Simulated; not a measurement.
# Rb2Cr2Cl5, r2SCAN: a self-consistent calculation at fixed positions

Program: an electronic-structure code (development build), plane waves with its own PAW datasets. The cell is a crystal's, with a point defect. It was generated, and needn't be a real material.

## Input

Lengths are in Å, energies in eV and positions fractional. Keys for the starting density, mixing and convergence are left out.

```yaml
crystal:
  lattice:
    - [3.492877, 6.310555, 0.002387]
    - [-3.575913, 6.358496, -0.007671]
    - [0.008627, -0.002617, 6.079506]
  atoms:
    - { symbol: Rb, position: [0.281186, 0.326001, 0.717622] }
    - { symbol: Rb, position: [0.710819, 0.623686, 0.25488] }
    - { symbol: Cr, position: [0.045716, 0.964797, 0.976927] }
    - { symbol: Cr, position: [0.992005, 0.99482, 0.443739] }
    - { symbol: Cl, position: [0.184387, 0.669863, 0.289421] }
    - { symbol: Cl, position: [0.308968, 0.843187, 0.761708] }
    - { symbol: Cl, position: [0.173593, 0.158477, 0.290806] }
    - { symbol: Cl, position: [0.811726, 0.314005, 0.757504] }
    - { symbol: Cl, position: [0.682713, 0.148511, 0.286713] }
kpoints:
  mp_grid: { grid: [3, 3, 3], shift: [0.0, 0.5, 0.5] }
magnetization:
  spin_polarized: false
scf:
  occupations: { method: fermi_dirac }
  lower_state_search: "off"
hamiltonian:
  pseudopotentials: { kind: paw }
  xc: r2scan
total_charge: 1
basis:
  ecutwfc: 500
```

## Result

- Free energy: -18751.4718 eV per cell, -2083.4969 eV per atom (its zero depends on the PAW datasets)
- Energy extrapolated to zero smearing: -18751.2622 eV per cell
- Valence electrons: 80
- k-points at the start of the run: 14
- Spin: not polarised

Electrons near each atom are the smooth valence density's integral over a sphere (radii in Å: Rb 1.40, Cr 1.40, Cl 1.28). The spheres may overlap, only waves up to 11 Å⁻¹ are summed, and the values aren't ionic charges.

| Atom | Electrons |
|---|---|
| Rb 1 | 7.43 |
| Rb 2 | 7.42 |
| Cr 3 | 13.09 |
| Cr 4 | 13.37 |
| Cl 5 | 6.25 |
| Cl 6 | 6.32 |
| Cl 7 | 6.21 |
| Cl 8 | 6.17 |
| Cl 9 | 6.28 |

Long-wave Fourier components of the smooth valence density, as its integral over the cell times exp(-iG·r), in electrons:

| h k l | d, Å | Re | Im |
|---|---|---|---|
| 1 1 0 | 6.334 | 27.0 | -6.06 |
| 0 1 0 | 6.208 | 21.0 | -3.51 |
| 1 0 0 | 6.138 | 23.9 | -8.36 |
| 0 0 1 | 6.080 | -4.65 | -8.15 |
| 1 1 -1 | 4.388 | -2.09 | -3.37 |
| 1 1 1 | 4.384 | 4.74 | -3.84 |
| 0 1 -1 | 4.350 | -5.53 | 7.32 |
| 0 1 1 | 4.337 | 6.17 | 0.80 |
| 1 0 1 | 4.324 | 7.42 | -5.75 |
| 1 0 -1 | 4.315 | -7.97 | 2.63 |
| 1 2 0 | 3.647 | 26.1 | 5.71 |
| 2 1 0 | 3.604 | 24.0 | -0.32 |
| 1 -1 0 | 3.534 | 15.5 | -6.10 |
| 2 2 0 | 3.167 | 11.8 | 2.70 |

This state isn't known to be the ground state.
